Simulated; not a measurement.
# LaPd2Si2, a composed functional: a self-consistent calculation at fixed positions

Program: an electronic-structure code (development build), plane waves with its own PAW datasets. The cell matches entry 1538949 of the Crystallography Open Database, at 0.994 times its volume per atom.

## Input

Lengths are in Å, energies in eV and positions fractional. Keys for the starting density, mixing and convergence are left out.

```yaml
crystal:
  lattice:
    - [-2.13886277, 2.13886277, 4.93245909]
    - [2.13886277, -2.13886277, 4.93245909]
    - [2.13886277, 2.13886277, -4.93245909]
  atoms:
    - { symbol: La, position: [0.0, 0.0, 0.0] }
    - { symbol: Pd, position: [0.75, 0.25, 0.5] }
    - { symbol: Pd, position: [0.25, 0.75, 0.5] }
    - { symbol: Si, position: [0.375, 0.375, 0.0] }
    - { symbol: Si, position: [0.625, 0.625, 0.0] }
kpoints:
  mp_grid: { grid: [5, 5, 6], shift: [0.5, 0.5, 0.5] }
magnetization:
  spin_polarized: false
scf:
  occupations: { method: fermi_dirac }
  lower_state_search: "off"
hamiltonian:
  pseudopotentials: { kind: paw }
  xc: { exchange: { pbe: 0.61, rpbe: 0.39 }, correlation: pbe }
basis:
  ecutwfc: 420
```

## Result

- Free energy: -21484.1854 eV per cell, -4296.8371 eV per atom (its zero depends on the PAW datasets)
- Energy extrapolated to zero smearing: -21484.1392 eV per cell
- Valence electrons: 55
- k-points at the start of the run: 45
- Spin: not polarised

Electrons near each atom are the smooth valence density's integral over a sphere (radii in Å: La 1.40, Pd 1.40, Si 1.40). The spheres may overlap, only waves up to 11 Å⁻¹ are summed, and the values aren't ionic charges.

| Atom | Electrons |
|---|---|
| La 1 | 8.22 |
| Pd 2 | 17.54 |
| Pd 3 | 17.54 |
| Si 4 | 3.61 |
| Si 5 | 3.61 |

Long-wave Fourier components of the smooth valence density, as its integral over the cell times exp(-iG·r), in electrons:

| h k l | d, Å | Re | Im |
|---|---|---|---|
| 1 1 -1 | 4.933 | -23.0 | 0.00 |
| 0 1 0 | 3.925 | 3.12 | 0.00 |
| 0 1 -1 | 3.925 | 3.12 | 0.00 |
| 1 0 0 | 3.925 | 3.12 | 0.00 |
| 1 0 -1 | 3.925 | 3.12 | 0.00 |
| 0 0 1 | 3.025 | -17.3 | 0.00 |
| 1 -1 0 | 3.025 | -17.3 | 0.00 |
| 1 2 -2 | 2.607 | 3.91 | 0.00 |
| 1 2 -1 | 2.607 | 3.91 | 0.00 |
| 2 1 -2 | 2.607 | 3.91 | 0.00 |
| 2 1 -1 | 2.607 | 3.91 | 0.00 |
| 0 2 -1 | 2.579 | 23.2 | 0.00 |
| 1 1 0 | 2.579 | 23.2 | 0.00 |
| 1 1 -2 | 2.579 | 23.2 | 0.00 |

This state isn't known to be the ground state.
